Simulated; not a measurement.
# F6Cs2CuBi4O12Al4, r2SCAN: a self-consistent calculation at fixed positions

Program: an electronic-structure code (development build), plane waves with its own PAW datasets. The cell is a stack of two films. It was generated, and needn't be a real material.

## Input

Lengths are in Å, energies in eV and positions fractional. Keys for the starting density, mixing and convergence are left out.

```yaml
crystal:
  lattice:
    - [5.8008, -0.009295, -0.14823]
    - [0.011471, -5.903867, -0.022479]
    - [-0.314884, 0.047386, 12.207355]
  atoms:
    - { symbol: F, position: [0.37211, 0.132714, 0.332763] }
    - { symbol: F, position: [0.946818, 0.525109, 0.332387] }
    - { symbol: F, position: [0.356799, 0.524766, 0.332322] }
    - { symbol: F, position: [0.170916, 0.331554, 0.170779] }
    - { symbol: F, position: [0.965883, 0.155844, 0.329492] }
    - { symbol: F, position: [0.655228, 0.842949, 0.083273] }
    - { symbol: Cs, position: [0.655926, 0.345758, 0.129325] }
    - { symbol: Cs, position: [0.154927, 0.837907, 0.123676] }
    - { symbol: Cu, position: [0.161897, 0.33803, 0.334441] }
    - { symbol: Bi, position: [0.204769, 0.824913, 0.53986] }
    - { symbol: Bi, position: [0.705805, 0.343858, 0.808526] }
    - { symbol: Bi, position: [0.707385, 0.34514, 0.542012] }
    - { symbol: Bi, position: [0.216915, 0.848542, 0.806638] }
    - { symbol: O, position: [0.743537, 0.730954, 0.519078] }
    - { symbol: O, position: [0.234345, 0.25225, 0.790381] }
    - { symbol: O, position: [0.944255, 0.492592, 0.658324] }
    - { symbol: O, position: [0.439558, 0.001321, 0.923004] }
    - { symbol: O, position: [0.448197, 0.528269, 0.642734] }
    - { symbol: O, position: [0.95479, 0.026835, 0.902611] }
    - { symbol: O, position: [0.459398, 0.015931, 0.645348] }
    - { symbol: O, position: [0.96949, 0.544973, 0.906853] }
    - { symbol: O, position: [0.174084, 0.234343, 0.522809] }
    - { symbol: O, position: [0.694833, 0.745081, 0.783724] }
    - { symbol: O, position: [0.985046, 0.994941, 0.660201] }
    - { symbol: O, position: [0.476827, 0.491778, 0.919719] }
    - { symbol: Al, position: [0.224012, 0.285091, 0.659448] }
    - { symbol: Al, position: [0.716847, 0.796394, 0.926191] }
    - { symbol: Al, position: [0.708843, 0.778354, 0.661449] }
    - { symbol: Al, position: [0.217184, 0.279463, 0.929471] }
kpoints:
  mp_grid: { grid: [3, 3, 2], shift: [0.5, 0.5, 0.5] }
magnetization:
  spin_polarized: false
scf:
  occupations: { method: fermi_dirac, width: 0.0272 }
  lower_state_search: "off"
hamiltonian:
  pseudopotentials: { kind: paw }
  xc: r2scan
basis:
  ecutwfc: 500
```

## Result

- Free energy: -81496.4749 eV per cell, -2810.2233 eV per atom (its zero depends on the PAW datasets)
- Energy extrapolated to zero smearing: -81496.4538 eV per cell
- Valence electrons: 223
- k-points at the start of the run: 9
- Spin: not polarised

Electrons near each atom are the smooth valence density's integral over a sphere (radii in Å: F 0.96, Cs 1.40, Cu 1.40, Bi 1.40, O 0.95, Al 1.40). The spheres may overlap, only waves up to 11 Å⁻¹ are summed, and the values aren't ionic charges.

| Atom | Electrons |
|---|---|
| F 1 | 6.75 |
| F 2 | 6.79 |
| F 3 | 6.88 |
| F 4 | 6.72 |
| F 5 | 6.90 |
| F 6 | 6.73 |
| Cs 7 | 6.72 |
| Cs 8 | 6.71 |
| Cu 9 | 22.68 |
| Bi 10 | 12.56 |
| Bi 11 | 12.70 |
| Bi 12 | 12.66 |
| Bi 13 | 12.78 |
| O 14 | 5.67 |
| O 15 | 6.01 |
| O 16 | 5.76 |
| O 17 | 5.77 |
| O 18 | 5.75 |
| O 19 | 5.72 |
| O 20 | 5.73 |
| O 21 | 5.68 |
| O 22 | 5.71 |
| O 23 | 6.05 |
| O 24 | 5.72 |
| O 25 | 5.73 |
| Al 26 | 4.54 |
| Al 27 | 3.08 |
| Al 28 | 4.73 |
| Al 29 | 2.96 |

Long-wave Fourier components of the smooth valence density, as its integral over the cell times exp(-iG·r), in electrons:

| h k l | d, Å | Re | Im |
|---|---|---|---|
| 0 0 1 | 12.195 | -20.1 | 23.8 |
| 0 0 2 | 6.098 | -15.6 | 18.0 |
| 0 1 0 | 5.904 | -14.9 | -21.9 |
| 1 0 0 | 5.795 | 12.9 | -22.1 |
| 1 0 -1 | 5.341 | 8.67 | 23.9 |
| 0 1 -1 | 5.330 | 32.3 | -0.65 |
| 0 1 1 | 5.298 | -12.1 | 25.4 |
| 1 0 1 | 5.133 | -29.8 | -0.47 |
| 1 0 -2 | 4.312 | -26.0 | 4.09 |
| 0 1 -2 | 4.258 | -10.6 | 28.1 |
| 0 1 2 | 4.226 | 27.9 | 6.65 |
| 1 1 0 | 4.142 | -7.07 | -20.3 |
| 1 -1 0 | 4.129 | 6.64 | -7.94 |
| 1 0 2 | 4.097 | 7.46 | 25.9 |

This state isn't known to be the ground state.
